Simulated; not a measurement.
# Sr4Ni4O8, PBE +U: a self-consistent calculation at fixed positions

Program: an electronic-structure code (development build), plane waves with its own PAW datasets. The cell matches entry 2002309 of the Crystallography Open Database, at 0.967 times its volume per atom.

## Input

Lengths are in Å, energies in eV and positions fractional. Keys for the starting density, mixing and convergence are left out.

```yaml
crystal:
  lattice:
    - [3.54138472, 0.0, 0.0]
    - [1.77069236, -8.09049663, -3.87168981]
    - [1.77069236, 8.09049663, -3.87168981]
  atoms:
    - { symbol: Sr, position: [0.125, 0.544, 0.206] }
    - { symbol: Sr, position: [0.625, 0.044, 0.706] }
    - { symbol: Sr, position: [0.375, 0.956, 0.294] }
    - { symbol: Sr, position: [0.875, 0.456, 0.794] }
    - { symbol: Ni, position: [0.125, 0.814, 0.936] }
    - { symbol: Ni, position: [0.625, 0.314, 0.436] }
    - { symbol: Ni, position: [0.375, 0.686, 0.564] }
    - { symbol: Ni, position: [0.875, 0.186, 0.064] }
    - { symbol: O, position: [0.125, 0.93, 0.82] }
    - { symbol: O, position: [0.625, 0.43, 0.32] }
    - { symbol: O, position: [0.375, 0.57, 0.68] }
    - { symbol: O, position: [0.875, 0.07, 0.18] }
    - { symbol: O, position: [0.125, 0.694, 0.056] }
    - { symbol: O, position: [0.625, 0.194, 0.556] }
    - { symbol: O, position: [0.375, 0.806, 0.444] }
    - { symbol: O, position: [0.875, 0.306, 0.944] }
kpoints:
  mp_grid: { grid: [6, 3, 3], shift: [0.5, 0.0, 0.0] }
magnetization:
  spin_polarized: true
scf:
  occupations: { method: fermi_dirac }
hamiltonian:
  pseudopotentials: { kind: paw }
  xc: pbe
  hubbard:
    projectors: all-electron-ortho-atomic
    sites: [{ species: Ni, l: d, u_eff: 4.18 }]
basis:
  ecutwfc: 420
```

## Result

- Free energy: -42078.2166 eV per cell, -2629.8885 eV per atom (its zero depends on the PAW datasets)
- Energy extrapolated to zero smearing: -42078.2162 eV per cell
- Valence electrons: 160
- k-points at the start of the run: 27 (the crystal's symmetry wasn't imposed)
- Spin: collinear, with every site's spin moment under 0.01 μB

Electrons near each atom are the smooth valence density's integral over a sphere (radii in Å: Sr 1.40, Ni 1.38, O 0.95). The spheres may overlap, only waves up to 11 Å⁻¹ are summed, and the values aren't ionic charges.

| Atom | Electrons |
|---|---|
| Sr 1 | 8.17 |
| Sr 2 | 8.17 |
| Sr 3 | 8.17 |
| Sr 4 | 8.17 |
| Ni 5 | 18.17 |
| Ni 6 | 18.17 |
| Ni 7 | 18.17 |
| Ni 8 | 18.17 |
| O 9 | 5.71 |
| O 10 | 5.71 |
| O 11 | 5.71 |
| O 12 | 5.71 |
| O 13 | 5.66 |
| O 14 | 5.66 |
| O 15 | 5.66 |
| O 16 | 5.66 |

Long-wave Fourier components of the smooth valence density, as its integral over the cell times exp(-iG·r), in electrons:

| h k l | d, Å | Re | Im |
|---|---|---|---|
| 0 1 -1 | 8.091 | 33.8 | 0.00 |
| 0 2 -2 | 4.045 | -8.51 | 0.00 |
| 0 0 2 | 3.492 | 23.9 | 0.00 |
| 0 2 0 | 3.492 | -23.9 | 0.00 |
| 1 0 1 | 3.459 | 68.9 | 0.00 |
| 1 1 0 | 3.459 | 68.9 | 0.00 |
| 1 2 -1 | 2.960 | 31.8 | 0.00 |
| 1 -1 2 | 2.960 | 31.8 | 0.00 |
| 0 1 -3 | 2.797 | 33.6 | 0.00 |
| 0 3 -1 | 2.797 | -33.6 | 0.00 |
| 0 3 -3 | 2.697 | -11.5 | 0.00 |
| 1 0 -1 | 2.580 | 41.4 | 0.00 |
| 1 1 2 | 2.580 | 41.4 | 0.00 |
| 1 2 1 | 2.580 | -41.4 | 0.00 |

This state isn't known to be the ground state.
